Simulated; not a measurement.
# Pt4Sr2Cd8, PBE: a self-consistent calculation at fixed positions

Program: an electronic-structure code (development build), plane waves with its own PAW datasets. The cell is a slab in vacuum. It was generated, and needn't be a real material.

## Input

Lengths are in Å, energies in eV and positions fractional. Keys for the starting density, mixing and convergence are left out.

```yaml
crystal:
  lattice:
    - [8.501389, 0.0, 0.0]
    - [-0.063208, 8.528552, 0.0]
    - [0.0, 0.0, 17.015336]
  atoms:
    - { symbol: Pt, position: [0.282867, 0.283005, 0.067148] }
    - { symbol: Pt, position: [0.220412, 0.782331, 0.197965] }
    - { symbol: Pt, position: [0.741098, 0.715067, 0.065597] }
    - { symbol: Pt, position: [0.790788, 0.221715, 0.204433] }
    - { symbol: Sr, position: [0.997348, 0.001599, 0.069766] }
    - { symbol: Sr, position: [0.496606, 0.510495, 0.20799] }
    - { symbol: Cd, position: [0.847339, 0.405454, 0.065837] }
    - { symbol: Cd, position: [0.0913, 0.355724, 0.197964] }
    - { symbol: Cd, position: [0.143674, 0.600015, 0.065211] }
    - { symbol: Cd, position: [0.919174, 0.670801, 0.203835] }
    - { symbol: Cd, position: [0.349788, 0.095793, 0.203842] }
    - { symbol: Cd, position: [0.596468, 0.145841, 0.067093] }
    - { symbol: Cd, position: [0.654109, 0.92827, 0.206678] }
    - { symbol: Cd, position: [0.406786, 0.858369, 0.07302] }
kpoints:
  mp_grid: { grid: [2, 2, 1], shift: [0.5, 0.0, 0.0] }
magnetization:
  spin_polarized: false
scf:
  occupations: { method: fermi_dirac }
  lower_state_search: "off"
hamiltonian:
  pseudopotentials: { kind: paw }
  xc: pbe
basis:
  ecutwfc: 420
```

## Result

- Free energy: -123214.5329 eV per cell, -8801.0381 eV per atom (its zero depends on the PAW datasets)
- Energy extrapolated to zero smearing: -123214.4483 eV per cell
- Valence electrons: 252
- k-points at the start of the run: 2
- Spin: not polarised

Electrons near each atom are the smooth valence density's integral over a sphere (radii in Å: Pt 1.40, Sr 1.40, Cd 1.40). The spheres may overlap, only waves up to 11 Å⁻¹ are summed, and the values aren't ionic charges.

| Atom | Electrons |
|---|---|
| Pt 1 | 16.76 |
| Pt 2 | 16.84 |
| Pt 3 | 16.76 |
| Pt 4 | 16.80 |
| Sr 5 | 7.95 |
| Sr 6 | 7.91 |
| Cd 7 | 18.67 |
| Cd 8 | 18.69 |
| Cd 9 | 18.66 |
| Cd 10 | 18.69 |
| Cd 11 | 18.66 |
| Cd 12 | 18.67 |
| Cd 13 | 18.67 |
| Cd 14 | 18.68 |

Long-wave Fourier components of the smooth valence density, as its integral over the cell times exp(-iG·r), in electrons:

| h k l | d, Å | Re | Im |
|---|---|---|---|
| 0 0 1 | 17.015 | 149 | -170 |
| 0 1 0 | 8.529 | 3.65 | -0.16 |
| 0 0 2 | 8.508 | -19.9 | -154 |
| 1 0 0 | 8.501 | 4.92 | 0.20 |
| 0 1 1 | 7.624 | -3.63 | -8.05 |
| 0 1 -1 | 7.624 | -3.81 | 7.72 |
| 1 0 1 | 7.605 | -1.00 | -6.46 |
| 1 0 -1 | 7.605 | 0.31 | 6.29 |
| 1 -1 0 | 6.043 | -54.7 | -2.95 |
| 0 1 2 | 6.023 | -13.7 | -1.40 |
| 0 1 -2 | 6.023 | -14.2 | 0.89 |
| 1 0 2 | 6.013 | -11.2 | -1.25 |
| 1 0 -2 | 6.013 | -6.60 | 3.63 |
| 1 1 0 | 5.999 | -50.6 | 6.89 |

This state isn't known to be the ground state.
